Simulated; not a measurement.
# In3YHSnGaCa, r2SCAN: a self-consistent calculation at fixed positions

Program: an electronic-structure code (development build), plane waves with its own PAW datasets. The cell is a stack of two films. It was generated, and needn't be a real material.

## Input

Lengths are in Å, energies in eV and positions fractional. Keys for the starting density, mixing and convergence are left out.

```yaml
crystal:
  lattice:
    - [4.341263, -0.004852, -0.006934]
    - [-0.005165, 4.698761, -0.03101]
    - [-0.013019, -0.054699, 8.356623]
  atoms:
    - { symbol: In, position: [0.671255, 0.48679, 0.130588] }
    - { symbol: In, position: [0.197555, 0.023704, 0.107981] }
    - { symbol: In, position: [0.731538, 0.998526, 0.406154] }
    - { symbol: "Y", position: [0.220367, 0.522176, 0.400046] }
    - { symbol: H, position: [0.380556, 0.240644, 0.766287] }
    - { symbol: Sn, position: [0.870899, 0.715058, 0.642466] }
    - { symbol: Ga, position: [0.343012, 0.906792, 0.756747] }
    - { symbol: Ca, position: [0.825167, 0.298983, 0.916119] }
kpoints:
  mp_grid: { grid: [4, 4, 2], shift: [0.5, 0.5, 0.5] }
magnetization:
  spin_polarized: false
scf:
  occupations: { method: fermi_dirac }
  lower_state_search: "off"
hamiltonian:
  pseudopotentials: { kind: paw }
  xc: r2scan
basis:
  ecutwfc: 500
```

## Result

- Free energy: -32357.3002 eV per cell, -4044.6625 eV per atom (its zero depends on the PAW datasets)
- Energy extrapolated to zero smearing: -32357.2444 eV per cell
- Valence electrons: 88
- k-points at the start of the run: 16
- Spin: not polarised

Electrons near each atom are the smooth valence density's integral over a sphere (radii in Å: In 1.40, Y 1.40, H 0.66, Sn 1.40, Ga 1.40, Ca 1.40). The spheres may overlap, only waves up to 11 Å⁻¹ are summed, and the values aren't ionic charges.

| Atom | Electrons |
|---|---|
| In 1 | 11.88 |
| In 2 | 11.55 |
| In 3 | 11.67 |
| Y 4 | 8.96 |
| H 5 | 0.69 |
| Sn 6 | 12.72 |
| Ga 7 | 12.32 |
| Ca 8 | 9.08 |

Long-wave Fourier components of the smooth valence density, as its integral over the cell times exp(-iG·r), in electrons:

| h k l | d, Å | Re | Im |
|---|---|---|---|
| 0 0 1 | 8.356 | 0.02 | -0.85 |
| 0 1 0 | 4.698 | 6.94 | 7.54 |
| 1 0 0 | 4.341 | 2.85 | 6.50 |
| 0 0 2 | 4.178 | -2.86 | -6.15 |
| 0 1 -1 | 4.119 | 8.83 | -20.2 |
| 0 1 1 | 4.073 | -11.7 | -8.45 |
| 1 0 -1 | 3.857 | -4.84 | -5.00 |
| 1 0 1 | 3.847 | -0.60 | -1.46 |
| 1 -1 0 | 3.192 | -5.03 | -11.8 |
| 1 1 0 | 3.185 | 0.84 | -9.68 |
| 0 1 -2 | 3.143 | -14.7 | -12.3 |
| 0 1 2 | 3.102 | 5.15 | -5.42 |
| 1 0 -2 | 3.015 | 6.58 | 11.2 |
| 1 0 2 | 3.006 | 6.15 | 5.89 |

This state isn't known to be the ground state.
